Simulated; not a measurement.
# Cl4Zn2, r2SCAN: a self-consistent calculation at fixed positions

Program: an electronic-structure code (development build), plane waves with its own PAW datasets. The cell is strained, with displaced atoms. It was generated, and needn't be a real material.

## Input

Lengths are in Å, energies in eV and positions fractional. Keys for the starting density, mixing and convergence are left out.

```yaml
crystal:
  lattice:
    - [0.038897, 5.386955, -0.018549]
    - [5.349283, 0.038897, 0.034672]
    - [2.660914, 2.730674, -5.145534]
  atoms:
    - { symbol: Cl, position: [0.369631, 0.375913, 0.75011] }
    - { symbol: Cl, position: [0.629601, 0.131696, 0.252873] }
    - { symbol: Cl, position: [0.882447, 0.848876, 0.758186] }
    - { symbol: Cl, position: [0.115821, 0.641412, 0.233535] }
    - { symbol: Zn, position: [0.0065, 0.9944, 0.008714] }
    - { symbol: Zn, position: [0.757429, 0.236057, 0.514193] }
kpoints:
  mp_grid: { grid: [4, 4, 4], shift: [0.5, 0.0, 0.0] }
magnetization:
  spin_polarized: false
scf:
  occupations: { method: fermi_dirac, width: 0.1372 }
  lower_state_search: "off"
hamiltonian:
  pseudopotentials: { kind: paw }
  xc: r2scan
basis:
  ecutwfc: 500
```

## Result

- Free energy: -10993.4646 eV per cell, -1832.2441 eV per atom (its zero depends on the PAW datasets)
- Energy extrapolated to zero smearing: -10993.4646 eV per cell
- Valence electrons: 52
- k-points at the start of the run: 32
- Spin: not polarised

Electrons near each atom are the smooth valence density's integral over a sphere (radii in Å: Cl 1.28, Zn 1.40). The spheres may overlap, only waves up to 11 Å⁻¹ are summed, and the values aren't ionic charges.

| Atom | Electrons |
|---|---|
| Cl 1 | 6.25 |
| Cl 2 | 6.26 |
| Cl 3 | 6.23 |
| Cl 4 | 6.33 |
| Zn 5 | 11.54 |
| Zn 6 | 11.26 |

Long-wave Fourier components of the smooth valence density, as the integral over the cell of the density times exp(-iG·r), in electrons:

| h k l | d, Å | Re | Im |
|---|---|---|---|
| 0 0 1 | 5.153 | 0.80 | 0.36 |
| 1 0 1 | 4.788 | 9.99 | -11.1 |
| 0 1 0 | 4.773 | 10.5 | -8.78 |
| 1 0 0 | 4.760 | 11.1 | 9.61 |
| 0 1 1 | 4.722 | 9.34 | 9.54 |
| 1 1 1 | 3.823 | -0.02 | -0.70 |
| 1 -1 0 | 3.768 | 0.05 | -1.04 |
| 1 1 0 | 3.077 | 16.9 | 14.8 |
| 1 1 2 | 3.064 | 17.2 | -16.5 |
| 1 -1 1 | 3.062 | 16.5 | 11.3 |
| 1 -1 -1 | 3.021 | 16.7 | -14.7 |
| 0 1 -1 | 2.908 | 6.71 | 9.79 |
| 1 0 2 | 2.906 | 8.79 | 6.26 |
| 1 0 -1 | 2.887 | 8.47 | -8.14 |

This state isn't known to be the ground state.
